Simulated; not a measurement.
# Co2RuNb, r2SCAN0: a self-consistent calculation at fixed positions

Program: an electronic-structure code (development build), plane waves with its own PAW datasets. The cell is a known structure type with other elements put in, then strained and with its atoms displaced. It was generated, and needn't be a real material.

## Input

Lengths are in Å, energies in eV and positions fractional. Keys for the starting density, mixing and convergence are left out.

```yaml
crystal:
  lattice:
    - [-0.003728, 3.02231, 3.020237]
    - [2.993804, 0.001041, 3.015469]
    - [2.956213, 2.979951, 0.038631]
  atoms:
    - { symbol: Co, position: [0.242365, 0.200212, 0.214879] }
    - { symbol: Co, position: [0.709891, 0.732368, 0.776187] }
    - { symbol: Ru, position: [0.009341, 0.054315, 0.983742] }
    - { symbol: Nb, position: [0.453009, 0.464859, 0.55879] }
kpoints:
  mp_grid: { grid: [3, 3, 3], shift: [0, 0, 0] }
magnetization:
  spin_polarized: false
scf:
  occupations: { method: fermi_dirac }
hamiltonian:
  pseudopotentials: { kind: paw }
  xc: r2scan0
basis:
  ecutwfc: 500
```

## Result

The hybrid ran on the mesh above. Its free energy and density were then corrected to a 5×5×5 mesh, by adding the change that an r2SCAN run showed between the two meshes.

- Free energy: -20704.8130 eV per cell, -5176.2033 eV per atom (its zero depends on the PAW datasets)
- Valence electrons: 63
- k-points at the start of the run: 14
- Spin: not polarised

Electrons near each atom are the smooth valence density's integral over a sphere (radii in Å: Co 1.39, Ru 1.40, Nb 1.40). The spheres may overlap, only waves up to 11 Å⁻¹ are summed, and the values aren't ionic charges.

| Atom | Electrons |
|---|---|
| Co 1 | 17.57 |
| Co 2 | 17.19 |
| Ru 3 | 15.54 |
| Nb 4 | 11.54 |

Long-wave Fourier components of the smooth valence density, as its integral over the cell times exp(-iG·r), in electrons:

| h k l | d, Å | Re | Im |
|---|---|---|---|
| 1 0 0 | 3.474 | 0.67 | -3.38 |
| 1 1 1 | 3.468 | -2.10 | -6.29 |
| 0 1 0 | 3.467 | 5.33 | -4.84 |
| 0 0 1 | 3.409 | 8.75 | 4.05 |
| 1 0 1 | 3.000 | -8.49 | -4.57 |
| 1 1 0 | 2.998 | -9.01 | -9.42 |
| 0 1 1 | 2.977 | -7.62 | -9.07 |
| 2 1 1 | 2.136 | 26.9 | 9.88 |
| 1 -1 0 | 2.128 | 29.9 | 0.85 |
| 1 2 1 | 2.125 | 24.7 | 8.64 |
| 0 1 -1 | 2.105 | 28.3 | 3.16 |
| 1 0 -1 | 2.100 | 28.1 | 3.74 |
| 1 1 2 | 2.098 | 26.9 | 5.46 |
| 2 0 1 | 1.820 | 1.97 | -0.66 |

This state isn't known to be the ground state.
